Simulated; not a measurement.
# V2Nd4Ni4, PBE: a self-consistent calculation at fixed positions

Program: an electronic-structure code (development build), plane waves with its own PAW datasets. The cell is a known structure type with other elements put in, at an estimated volume. It was generated, and needn't be a real material.

## Input

Lengths are in Å, energies in eV and positions fractional. Keys for the starting density, mixing and convergence are left out.

```yaml
crystal:
  lattice:
    - [7.20915856, 0.0, 0.0]
    - [0.0, 7.20915856, 0.0]
    - [0.0, 0.0, 3.63232656]
  atoms:
    - { symbol: V, position: [0.0, 0.0, 0.0], spin: 2.0 }
    - { symbol: V, position: [0.5, 0.5, 0.0], spin: 2.0 }
    - { symbol: Nd, position: [0.17621, 0.67621, 0.5], spin: 3.0 }
    - { symbol: Nd, position: [0.32379, 0.17621, 0.5], spin: 3.0 }
    - { symbol: Nd, position: [0.82379, 0.32379, 0.5], spin: 3.0 }
    - { symbol: Nd, position: [0.67621, 0.82379, 0.5], spin: 3.0 }
    - { symbol: Ni, position: [0.3815, 0.8815, 0.0], spin: 2.0 }
    - { symbol: Ni, position: [0.1185, 0.3815, 0.0], spin: 2.0 }
    - { symbol: Ni, position: [0.6185, 0.1185, 0.0], spin: 2.0 }
    - { symbol: Ni, position: [0.8815, 0.6185, 0.0], spin: 2.0 }
kpoints:
  mp_grid: { grid: [3, 3, 5], shift: [0.0, 0.0, 0.0] }
magnetization:
  spin_polarized: true
scf:
  occupations: { method: cold, width: 0.2175 }
hamiltonian:
  pseudopotentials: { kind: paw }
  xc: pbe
basis:
  ecutwfc: 420
```

## Result

- Free energy: -58507.0321 eV per cell, -5850.7032 eV per atom (its zero depends on the PAW datasets)
- Energy extrapolated to zero smearing: -58507.0803 eV per cell
- Valence electrons: 154
- k-points at the start of the run: 23 (the crystal's symmetry wasn't imposed)
- Spin: collinear
- Total spin moment of the cell: about 19.5 μB

Electrons near each atom are the smooth valence density's integral over a sphere (radii in Å: V 1.40, Nd 1.40, Ni 1.38). The spheres may overlap, only waves up to 11 Å⁻¹ are summed, and the values aren't ionic charges. The spin moments are the program's own, from other spheres that don't overlap.

| Atom | Electrons | Spin moment, μB |
|---|---|---|
| V 1 | 11.86 | 2.37 |
| V 2 | 11.86 | 2.37 |
| Nd 3 | 11.73 | 3.13 |
| Nd 4 | 11.73 | 3.14 |
| Nd 5 | 11.73 | 3.13 |
| Nd 6 | 11.73 | 3.14 |
| Ni 7 | 17.75 | -0.04 |
| Ni 8 | 17.75 | -0.04 |
| Ni 9 | 17.75 | -0.04 |
| Ni 10 | 17.75 | -0.04 |

Long-wave Fourier components of the smooth valence density, as its integral over the cell times exp(-iG·r), in electrons:

| h k l | d, Å | Re | Im |
|---|---|---|---|
| 1 1 0 | 5.098 | -21.6 | 0.00 |
| 1 -1 0 | 5.098 | -21.6 | 0.00 |
| 0 0 1 | 3.632 | 45.6 | 0.00 |
| 0 2 0 | 3.605 | 4.18 | 0.00 |
| 2 0 0 | 3.605 | 4.18 | 0.00 |
| 1 2 0 | 3.224 | 17.5 | 0.00 |
| 1 -2 0 | 3.224 | -17.5 | 0.00 |
| 2 1 0 | 3.224 | -17.5 | 0.00 |
| 2 -1 0 | 3.224 | 17.5 | 0.00 |
| 1 1 1 | 2.958 | -7.68 | -0.01 |
| 1 1 -1 | 2.958 | -7.68 | 0.01 |
| 1 -1 1 | 2.958 | -7.68 | 0.01 |
| 1 -1 -1 | 2.958 | -7.68 | -0.01 |
| 0 2 1 | 2.559 | 31.2 | 0.00 |

This state isn't known to be the ground state. An open f shell has many self-consistent states, and a run often ends in a higher one.
